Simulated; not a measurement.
# Be2Lu4S8, r2SCAN: a self-consistent calculation at fixed positions

Program: an electronic-structure code (development build), plane waves with its own PAW datasets. The cell is a known structure type with other elements put in, at an estimated volume. It was generated, and needn't be a real material.

## Input

Lengths are in Å, energies in eV and positions fractional. Keys for the starting density, mixing and convergence are left out.

```yaml
crystal:
  lattice:
    - [0.0, 5.363057, 5.363057]
    - [5.363057, 0.0, 5.363057]
    - [5.363057, 5.363057, 0.0]
  atoms:
    - { symbol: Be, position: [0.0, 0.0, 0.0] }
    - { symbol: Be, position: [0.25, 0.25, 0.25] }
    - { symbol: Lu, position: [0.625, 0.625, 0.625] }
    - { symbol: Lu, position: [0.125, 0.625, 0.625] }
    - { symbol: Lu, position: [0.625, 0.625, 0.125] }
    - { symbol: Lu, position: [0.625, 0.125, 0.625] }
    - { symbol: S, position: [0.373, 0.373, 0.373] }
    - { symbol: S, position: [0.369, 0.877, 0.877] }
    - { symbol: S, position: [0.373, 0.373, 0.881] }
    - { symbol: S, position: [0.877, 0.369, 0.877] }
    - { symbol: S, position: [0.881, 0.373, 0.373] }
    - { symbol: S, position: [0.877, 0.877, 0.877] }
    - { symbol: S, position: [0.373, 0.881, 0.373] }
    - { symbol: S, position: [0.877, 0.877, 0.369] }
kpoints:
  mp_grid: { grid: [3, 3, 3], shift: [0.0, 0.0, 0.0] }
magnetization:
  spin_polarized: false
scf:
  occupations: { method: gaussian, width: 0.1531 }
  lower_state_search: "off"
hamiltonian:
  pseudopotentials: { kind: paw }
  xc: r2scan
basis:
  ecutwfc: 500
```

## Result

- Free energy: -66434.2522 eV per cell, -4745.3037 eV per atom (its zero depends on the PAW datasets)
- Energy extrapolated to zero smearing: -66434.2522 eV per cell
- Valence electrons: 152
- k-points at the start of the run: 4
- Spin: not polarised

Electrons near each atom are the smooth valence density's integral over a sphere (radii in Å: Be 1.31, Lu 1.40, S 1.32). The spheres may overlap, only waves up to 11 Å⁻¹ are summed, and the values aren't ionic charges.

| Atom | Electrons |
|---|---|
| Be 1 | 1.58 |
| Be 2 | 1.58 |
| Lu 3 | 22.84 |
| Lu 4 | 22.84 |
| Lu 5 | 22.84 |
| Lu 6 | 22.84 |
| S 7 | 5.44 |
| S 8 | 5.44 |
| S 9 | 5.44 |
| S 10 | 5.44 |
| S 11 | 5.44 |
| S 12 | 5.44 |
| S 13 | 5.44 |
| S 14 | 5.44 |

Long-wave Fourier components of the smooth valence density, as its integral over the cell times exp(-iG·r), in electrons:

| h k l | d, Å | Re | Im |
|---|---|---|---|
| 0 0 1 | 6.193 | -29.6 | 29.6 |
| 0 1 0 | 6.193 | -29.6 | 29.6 |
| 1 0 0 | 6.193 | -29.6 | 29.6 |
| 1 1 1 | 6.193 | -29.6 | -29.6 |
| 0 1 -1 | 3.792 | 1.23 | 0.00 |
| 1 0 -1 | 3.792 | 1.23 | 0.00 |
| 1 1 2 | 3.792 | 1.23 | 0.00 |
| 1 2 1 | 3.792 | 1.23 | 0.00 |
| 1 -1 0 | 3.792 | 1.23 | 0.00 |
| 2 1 1 | 3.792 | 1.23 | 0.00 |
| 0 1 2 | 3.234 | 25.9 | 25.9 |
| 0 2 1 | 3.234 | 25.9 | 25.9 |
| 1 0 2 | 3.234 | 25.9 | 25.9 |
| 1 1 -1 | 3.234 | 25.9 | -25.9 |

This state isn't known to be the ground state.
